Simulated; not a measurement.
# Ba4Bi4Zn2, PBE: a self-consistent calculation at fixed positions

Program: an electronic-structure code (development build), plane waves with its own PAW datasets. The cell matches entry 4315627 of the Crystallography Open Database, at 0.972 times its volume per atom.

## Input

Lengths are in Å, energies in eV and positions fractional. Keys for the starting density, mixing and convergence are left out.

```yaml
crystal:
  lattice:
    - [0.0, 0.0, 7.021073]
    - [7.093869, -3.605122, 3.510537]
    - [7.093869, 3.605122, -3.510537]
  atoms:
    - { symbol: Ba, position: [0.29327, 0.07086, 0.6574] }
    - { symbol: Ba, position: [0.70673, 0.92914, 0.3426] }
    - { symbol: Ba, position: [0.20673, 0.6574, 0.07086] }
    - { symbol: Ba, position: [0.79327, 0.3426, 0.92914] }
    - { symbol: Bi, position: [0.28871, 0.82502, 0.40244] }
    - { symbol: Bi, position: [0.71129, 0.17498, 0.59756] }
    - { symbol: Bi, position: [0.21129, 0.40244, 0.82502] }
    - { symbol: Bi, position: [0.78871, 0.59756, 0.17498] }
    - { symbol: Zn, position: [0.25, 0.5, 0.5] }
    - { symbol: Zn, position: [0.75, 0.5, 0.5] }
kpoints:
  mp_grid: { grid: [4, 3, 3], shift: [0.5, 0.5, 0.5] }
magnetization:
  spin_polarized: false
scf:
  occupations: { method: gaussian, width: 0.1939 }
  lower_state_search: "off"
hamiltonian:
  pseudopotentials: { kind: paw }
  xc: pbe
basis:
  ecutwfc: 420
```

## Result

- Free energy: -80029.9882 eV per cell, -8002.9988 eV per atom (its zero depends on the PAW datasets)
- Energy extrapolated to zero smearing: -80029.9859 eV per cell
- Valence electrons: 124
- k-points at the start of the run: 12
- Spin: not polarised

Electrons near each atom are the smooth valence density's integral over a sphere (radii in Å: Ba 1.40, Bi 1.40, Zn 1.40). The spheres may overlap, only waves up to 11 Å⁻¹ are summed, and the values aren't ionic charges.

| Atom | Electrons |
|---|---|
| Ba 1 | 7.36 |
| Ba 2 | 7.36 |
| Ba 3 | 7.36 |
| Ba 4 | 7.36 |
| Bi 5 | 12.98 |
| Bi 6 | 12.98 |
| Bi 7 | 12.98 |
| Bi 8 | 12.98 |
| Zn 9 | 11.21 |
| Zn 10 | 11.21 |

Long-wave Fourier components of the smooth valence density, as its integral over the cell times exp(-iG·r), in electrons:

| h k l | d, Å | Re | Im |
|---|---|---|---|
| 0 1 1 | 7.094 | 25.5 | 0.00 |
| 0 0 1 | 6.428 | -26.0 | 0.00 |
| 0 1 0 | 6.428 | -26.0 | 0.00 |
| 1 0 -2 | 4.103 | -20.0 | 0.00 |
| 1 1 1 | 4.103 | -20.0 | 0.00 |
| 1 2 0 | 4.103 | 20.0 | 0.00 |
| 1 -1 -1 | 4.103 | 20.0 | 0.00 |
| 0 1 2 | 3.954 | -18.1 | 0.00 |
| 0 2 1 | 3.954 | -18.1 | 0.00 |
| 0 1 -1 | 3.605 | -30.7 | 0.00 |
| 0 2 2 | 3.547 | -34.7 | 0.00 |
| 2 1 -1 | 3.510 | 36.5 | 0.00 |
| 0 0 2 | 3.214 | 14.9 | 0.00 |
| 0 2 0 | 3.214 | 14.9 | 0.00 |

This state isn't known to be the ground state.
